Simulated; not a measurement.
# Cr2O4H2, r2SCAN: a self-consistent calculation at fixed positions

Program: an electronic-structure code (development build), plane waves with its own PAW datasets. The cell is a known structure type with other elements put in, at an estimated volume. It was generated, and needn't be a real material.

## Input

Lengths are in Å, energies in eV and positions fractional. Keys for the starting density, mixing and convergence are left out.

```yaml
crystal:
  lattice:
    - [4.85366215, 0.0, 0.0]
    - [0.0, 4.31480904, 0.0]
    - [0.0, 0.0, 2.95124173]
  atoms:
    - { symbol: Cr, position: [0.0, 0.2384, 0.0] }
    - { symbol: Cr, position: [0.5, 0.7616, 0.5] }
    - { symbol: O, position: [0.3205, 0.4816, 0.0] }
    - { symbol: O, position: [0.8205, 0.5184, 0.5] }
    - { symbol: O, position: [0.6207, 0.9925, 0.0] }
    - { symbol: O, position: [0.1207, 0.0075, 0.5] }
    - { symbol: H, position: [0.5093, 0.2044, 0.0] }
    - { symbol: H, position: [0.0093, 0.7956, 0.5] }
kpoints:
  mp_grid: { grid: [4, 4, 6], shift: [0.0, 0.5, 0.5] }
magnetization:
  spin_polarized: true
scf:
  occupations: { method: fermi_dirac, width: 0.078 }
hamiltonian:
  pseudopotentials: { kind: paw }
  xc: r2scan
basis:
  ecutwfc: 500
```

## Result

- Free energy: -9075.6501 eV per cell, -1134.4563 eV per atom (its zero depends on the PAW datasets)
- Energy extrapolated to zero smearing: -9075.6501 eV per cell
- Valence electrons: 54
- k-points at the start of the run: 48 (the crystal's symmetry wasn't imposed)
- Spin: collinear
- Total spin moment of the cell: about 0.0 μB

Electrons near each atom are the smooth valence density's integral over a sphere (radii in Å: Cr 1.40, O 0.95, H 0.66). The spheres may overlap, only waves up to 11 Å⁻¹ are summed, and the values aren't ionic charges. The spin moments are the program's own, from other spheres that don't overlap.

| Atom | Electrons | Spin moment, μB |
|---|---|---|
| Cr 1 | 14.24 | 2.28 |
| Cr 2 | 14.24 | -2.28 |
| O 3 | 5.78 | 0.00 |
| O 4 | 5.78 | 0.00 |
| O 5 | 5.98 | -0.01 |
| O 6 | 5.98 | 0.01 |
| H 7 | 0.89 | -0.01 |
| H 8 | 0.89 | 0.01 |

Long-wave Fourier components of the smooth valence density, as the integral over the cell of the density times exp(-iG·r), in electrons:

| h k l | d, Å | Re | Im |
|---|---|---|---|
| 0 1 0 | 4.315 | 1.91 | 0.00 |
| 1 1 0 | 3.225 | -1.23 | -18.1 |
| 1 -1 0 | 3.225 | 1.23 | 18.1 |
| 1 0 1 | 2.522 | 6.45 | -1.68 |
| 1 0 -1 | 2.522 | 6.45 | -1.68 |
| 0 1 1 | 2.436 | 0.00 | -17.3 |
| 0 1 -1 | 2.436 | 0.00 | -17.3 |
| 2 0 0 | 2.427 | 12.3 | -1.83 |
| 1 1 1 | 2.177 | -1.24 | 10.8 |
| 1 1 -1 | 2.177 | -1.24 | 10.8 |
| 1 -1 1 | 2.177 | -1.24 | 10.8 |
| 1 -1 -1 | 2.177 | -1.24 | 10.8 |
| 0 2 0 | 2.157 | -1.48 | 0.00 |
| 2 1 0 | 2.115 | 5.76 | -11.7 |

This state isn't known to be the ground state.
